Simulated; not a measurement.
# Ba3Tm4O9, PBE: a self-consistent calculation at fixed positions

Program: an electronic-structure code (development build), plane waves with its own PAW datasets. The cell is strained, with displaced atoms. It was generated, and needn't be a real material.

## Input

Lengths are in Å, energies in eV and positions fractional. Keys for the starting density, mixing and convergence are left out.

```yaml
crystal:
  lattice:
    - [3.012197, 5.136306, 0.037879]
    - [-3.047666, 5.156784, 0.071273]
    - [-0.034054, -3.344456, 8.330432]
  atoms:
    - { symbol: Ba, position: [0.004636, 0.002581, 0.002681] }
    - { symbol: Ba, position: [0.152879, 0.169995, 0.489462] }
    - { symbol: Ba, position: [0.591128, 0.57787, 0.729812] }
    - { symbol: Tm, position: [0.406441, 0.450823, 0.274193] }
    - { symbol: Tm, position: [0.87115, 0.882043, 0.590789] }
    - { symbol: Tm, position: [0.734883, 0.771709, 0.223604] }
    - { symbol: Tm, position: [0.291794, 0.315624, 0.899662] }
    - { symbol: O, position: [0.133949, 0.979881, 0.74892] }
    - { symbol: O, position: [0.599995, 0.12935, 0.739673] }
    - { symbol: O, position: [0.972513, 0.596117, 0.73979] }
    - { symbol: O, position: [0.14658, 0.568185, 0.437907] }
    - { symbol: O, position: [0.69222, 0.130063, 0.416526] }
    - { symbol: O, position: [0.594527, 0.708031, 0.410495] }
    - { symbol: O, position: [0.030665, 0.448835, 0.090451] }
    - { symbol: O, position: [0.622863, 0.036683, 0.079447] }
    - { symbol: O, position: [0.438529, 0.583042, 0.066792] }
kpoints:
  mp_grid: { grid: [4, 4, 2], shift: [0.5, 0.5, 0.5] }
magnetization:
  spin_polarized: false
scf:
  occupations: { method: gaussian, width: 0.0791 }
  lower_state_search: "off"
hamiltonian:
  pseudopotentials: { kind: paw }
  xc: pbe
basis:
  ecutwfc: 420
```

## Result

- Free energy: -74621.3942 eV per cell, -4663.8371 eV per atom (its zero depends on the PAW datasets)
- Energy extrapolated to zero smearing: -74621.2794 eV per cell
- Valence electrons: 176
- k-points at the start of the run: 16
- Spin: not polarised

Electrons near each atom are the smooth valence density's integral over a sphere (radii in Å: Ba 1.40, Tm 1.40, O 0.95). The spheres may overlap, only waves up to 11 Å⁻¹ are summed, and the values aren't ionic charges.

| Atom | Electrons |
|---|---|
| Ba 1 | 7.48 |
| Ba 2 | 7.41 |
| Ba 3 | 7.49 |
| Tm 4 | 21.06 |
| Tm 5 | 21.54 |
| Tm 6 | 21.11 |
| Tm 7 | 21.03 |
| O 8 | 5.73 |
| O 9 | 5.67 |
| O 10 | 5.69 |
| O 11 | 5.66 |
| O 12 | 5.69 |
| O 13 | 5.65 |
| O 14 | 5.64 |
| O 15 | 5.67 |
| O 16 | 5.65 |

Long-wave Fourier components of the smooth valence density, as the integral over the cell of the density times exp(-iG·r), in electrons:

| h k l | d, Å | Re | Im |
|---|---|---|---|
| 0 0 1 | 8.365 | -2.27 | -9.48 |
| 0 1 0 | 5.147 | -8.17 | 9.22 |
| 1 0 0 | 5.099 | -7.20 | 6.68 |
| 1 1 -1 | 5.020 | -12.6 | -7.57 |
| 1 0 -1 | 4.807 | -21.9 | -44.3 |
| 0 1 -1 | 4.799 | -27.0 | -40.0 |
| 1 1 0 | 4.796 | -20.4 | 48.3 |
| 0 0 2 | 4.183 | -14.3 | -2.14 |
| 0 1 1 | 4.061 | 1.95 | 1.42 |
| 1 0 1 | 4.009 | 0.25 | 4.01 |
| 1 1 -2 | 3.938 | 2.06 | -0.01 |
| 1 1 1 | 3.631 | -9.09 | -3.92 |
| 1 0 -2 | 3.611 | -11.9 | 6.55 |
| 0 1 -2 | 3.588 | -11.7 | 5.60 |

This state isn't known to be the ground state. Spin polarisation was switched off, and a magnetic state may lie much lower.
